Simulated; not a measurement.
# Mg5Ce5, a composed functional: a self-consistent calculation at fixed positions

Program: an electronic-structure code (development build), plane waves with its own PAW datasets. The cell is a slab in vacuum. It was generated, and needn't be a real material.

## Input

Lengths are in Å, energies in eV and positions fractional. Keys for the starting density, mixing and convergence are left out.

```yaml
crystal:
  lattice:
    - [5.639464, 0.0, 0.0]
    - [-0.002389, -4.00289, 0.0]
    - [0.0, 0.0, 22.976157]
  atoms:
    - { symbol: Mg, position: [0.720924, 0.968867, 0.067533] }
    - { symbol: Mg, position: [0.281893, 0.042441, 0.171746] }
    - { symbol: Mg, position: [0.696795, 0.030308, 0.312074] }
    - { symbol: Mg, position: [0.236195, 0.920142, 0.426501] }
    - { symbol: Mg, position: [0.737973, 0.077181, 0.563179] }
    - { symbol: Ce, position: [0.280805, 0.434918, 0.048658] }
    - { symbol: Ce, position: [0.712752, 0.581184, 0.183257] }
    - { symbol: Ce, position: [0.174706, 0.576616, 0.307524] }
    - { symbol: Ce, position: [0.740372, 0.578333, 0.436432] }
    - { symbol: Ce, position: [0.217895, 0.534463, 0.557037] }
kpoints:
  mp_grid: { grid: [3, 5, 1], shift: [0.0, 0.5, 0.0] }
magnetization:
  spin_polarized: false
scf:
  occupations: { method: fermi_dirac, width: 0.0584 }
  lower_state_search: standard
hamiltonian:
  pseudopotentials: { kind: paw }
  xc: { exchange: r2scan, correlation: pbesol }
basis:
  ecutwfc: 500
```

## Result

- Free energy: -42635.2508 eV per cell, -4263.5251 eV per atom (its zero depends on the PAW datasets)
- Energy extrapolated to zero smearing: -42635.0687 eV per cell
- Valence electrons: 110
- k-points at the start of the run: 8
- Spin: not polarised

Electrons near each atom are the smooth valence density's integral over a sphere (radii in Å: Mg 1.40, Ce 1.40). The spheres may overlap, only waves up to 11 Å⁻¹ are summed, and the values aren't ionic charges.

| Atom | Electrons |
|---|---|
| Mg 1 | 8.87 |
| Mg 2 | 8.85 |
| Mg 3 | 8.84 |
| Mg 4 | 8.91 |
| Mg 5 | 8.80 |
| Ce 6 | 9.25 |
| Ce 7 | 9.25 |
| Ce 8 | 9.24 |
| Ce 9 | 9.24 |
| Ce 10 | 9.23 |

Long-wave Fourier components of the smooth valence density, as its integral over the cell times exp(-iG·r), in electrons:

| h k l | d, Å | Re | Im |
|---|---|---|---|
| 0 0 1 | 22.976 | -18.1 | -48.4 |
| 0 0 2 | 11.488 | 16.2 | -14.4 |
| 0 0 3 | 7.659 | -6.31 | -5.77 |
| 0 0 4 | 5.744 | -2.85 | -18.2 |
| 1 0 0 | 5.639 | -4.74 | 0.94 |
| 1 0 1 | 5.477 | -5.87 | 2.31 |
| 1 0 -1 | 5.477 | -6.83 | -5.22 |
| 1 0 2 | 5.062 | 1.54 | 3.73 |
| 1 0 -2 | 5.062 | -1.66 | -6.50 |
| 0 0 5 | 4.595 | 6.13 | 2.48 |
| 1 0 3 | 4.541 | -0.04 | 2.94 |
| 1 0 -3 | 4.541 | 4.11 | -3.00 |
| 1 0 4 | 4.024 | 7.32 | -1.79 |
| 1 0 -4 | 4.024 | -5.59 | 0.67 |

This state isn't known to be the ground state.
